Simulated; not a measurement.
# Nb2Fe2O6, PBE: a self-consistent calculation at fixed positions

Program: an electronic-structure code (development build), plane waves with its own PAW datasets. The cell is a known structure type with other elements put in, then strained and with its atoms displaced. It was generated, and needn't be a real material.

## Input

Lengths are in Å, energies in eV and positions fractional. Keys for the starting density, mixing and convergence are left out.

```yaml
crystal:
  lattice:
    - [2.605388, 1.481604, 4.205746]
    - [-2.577409, 1.471443, 4.192101]
    - [0.00519, -2.959663, 4.20128]
  atoms:
    - { symbol: Nb, position: [0.251664, 0.253088, 0.253855] }
    - { symbol: Nb, position: [0.740035, 0.747812, 0.755586] }
    - { symbol: Fe, position: [0.009247, 0.977584, 0.002483] }
    - { symbol: Fe, position: [0.513007, 0.48765, 0.496578] }
    - { symbol: O, position: [0.307699, 0.189755, 0.753902] }
    - { symbol: O, position: [0.74996, 0.296313, 0.207979] }
    - { symbol: O, position: [0.177122, 0.765004, 0.31448] }
    - { symbol: O, position: [0.688122, 0.802156, 0.256073] }
    - { symbol: O, position: [0.25163, 0.69477, 0.811713] }
    - { symbol: O, position: [0.819427, 0.233868, 0.688173] }
kpoints:
  mp_grid: { grid: [4, 4, 4], shift: [0.5, 0.5, 0.0] }
magnetization:
  spin_polarized: false
scf:
  occupations: { method: fermi_dirac }
  lower_state_search: "off"
hamiltonian:
  pseudopotentials: { kind: paw }
  xc: pbe
basis:
  ecutwfc: 420
```

## Result

- Free energy: -21466.0995 eV per cell, -2146.6100 eV per atom (its zero depends on the PAW datasets)
- Energy extrapolated to zero smearing: -21465.9788 eV per cell
- Valence electrons: 94
- k-points at the start of the run: 32
- Spin: not polarised

Electrons near each atom are the smooth valence density's integral over a sphere (radii in Å: Nb 1.40, Fe 1.40, O 0.95). The spheres may overlap, only waves up to 11 Å⁻¹ are summed, and the values aren't ionic charges.

| Atom | Electrons |
|---|---|
| Nb 1 | 11.01 |
| Nb 2 | 11.00 |
| Fe 3 | 18.03 |
| Fe 4 | 17.86 |
| O 5 | 5.74 |
| O 6 | 5.75 |
| O 7 | 5.74 |
| O 8 | 5.76 |
| O 9 | 5.77 |
| O 10 | 5.75 |

Long-wave Fourier components of the smooth valence density, as its integral over the cell times exp(-iG·r), in electrons:

| h k l | d, Å | Re | Im |
|---|---|---|---|
| 1 0 0 | 4.229 | -0.01 | 0.29 |
| 0 1 0 | 4.204 | 0.96 | 0.83 |
| 1 1 1 | 4.200 | 0.29 | 0.64 |
| 0 0 1 | 4.186 | -0.67 | -0.67 |
| 1 0 1 | 3.653 | 17.6 | -2.44 |
| 0 1 1 | 3.646 | 16.9 | 3.57 |
| 1 1 0 | 3.625 | 17.7 | 0.58 |
| 1 -1 0 | 2.591 | 23.3 | -3.26 |
| 2 1 1 | 2.582 | 25.2 | -0.97 |
| 1 0 -1 | 2.573 | 22.2 | -1.55 |
| 1 1 2 | 2.570 | 25.1 | 1.13 |
| 1 2 1 | 2.568 | 24.3 | 2.94 |
| 0 1 -1 | 2.564 | 22.9 | 2.55 |
| 2 0 1 | 2.211 | -9.63 | 0.24 |

This state isn't known to be the ground state.
